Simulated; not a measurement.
# Li3Bi, a composed functional: a self-consistent calculation at fixed positions

Program: an electronic-structure code (development build), plane waves with its own PAW datasets. The cell is a known structure type with other elements put in, then strained and with its atoms displaced. It was generated, and needn't be a real material.

## Input

Lengths are in Å, energies in eV and positions fractional. Keys for the starting density, mixing and convergence are left out.

```yaml
crystal:
  lattice:
    - [-0.011216, 3.318597, 3.277269]
    - [3.433492, -0.095681, 3.361733]
    - [3.336823, 3.306393, 0.000988]
  atoms:
    - { symbol: Li, position: [0.2272, 0.231402, 0.356189] }
    - { symbol: Li, position: [0.768992, 0.744163, 0.761258] }
    - { symbol: Bi, position: [0.015432, 0.977711, 0.991207] }
    - { symbol: Li, position: [0.526533, 0.43993, 0.58618] }
kpoints:
  mp_grid: { grid: [5, 5, 5], shift: [0.5, 0.0, 0.5] }
magnetization:
  spin_polarized: false
scf:
  occupations: { method: fermi_dirac, width: 0.0439 }
  lower_state_search: "off"
hamiltonian:
  pseudopotentials: { kind: paw }
  xc: { exchange: r2scan, correlation: pbe }
basis:
  ecutwfc: 500
```

## Result

- Free energy: -13026.9431 eV per cell, -3256.7358 eV per atom (its zero depends on the PAW datasets)
- Energy extrapolated to zero smearing: -13026.9431 eV per cell
- Valence electrons: 24
- k-points at the start of the run: 63
- Spin: not polarised

Electrons near each atom are the smooth valence density's integral over a sphere (radii in Å: Li 1.40, Bi 1.40). The spheres may overlap, only waves up to 11 Å⁻¹ are summed, and the values aren't ionic charges.

| Atom | Electrons |
|---|---|
| Li 1 | 2.79 |
| Li 2 | 2.69 |
| Bi 3 | 13.05 |
| Li 4 | 2.47 |

Long-wave Fourier components of the smooth valence density, as its integral over the cell times exp(-iG·r), in electrons:

| h k l | d, Å | Re | Im |
|---|---|---|---|
| 0 1 0 | 3.982 | 8.49 | 0.68 |
| 1 0 0 | 3.850 | 8.55 | -0.62 |
| 1 1 1 | 3.834 | 8.55 | 1.52 |
| 0 0 1 | 3.833 | 7.10 | 2.11 |
| 0 1 1 | 3.389 | 7.09 | 2.53 |
| 1 0 1 | 3.358 | 6.73 | -0.28 |
| 1 1 0 | 3.317 | 6.84 | 0.44 |
| 1 -1 0 | 2.424 | 10.4 | -2.44 |
| 1 2 1 | 2.401 | 10.5 | 0.79 |
| 0 1 -1 | 2.389 | 9.44 | 3.08 |
| 1 1 2 | 2.349 | 8.88 | -2.15 |
| 1 0 -1 | 2.342 | 9.70 | 0.82 |
| 2 1 1 | 2.332 | 10.1 | -1.61 |
| 0 2 1 | 2.075 | 3.48 | 1.05 |

This state isn't known to be the ground state.
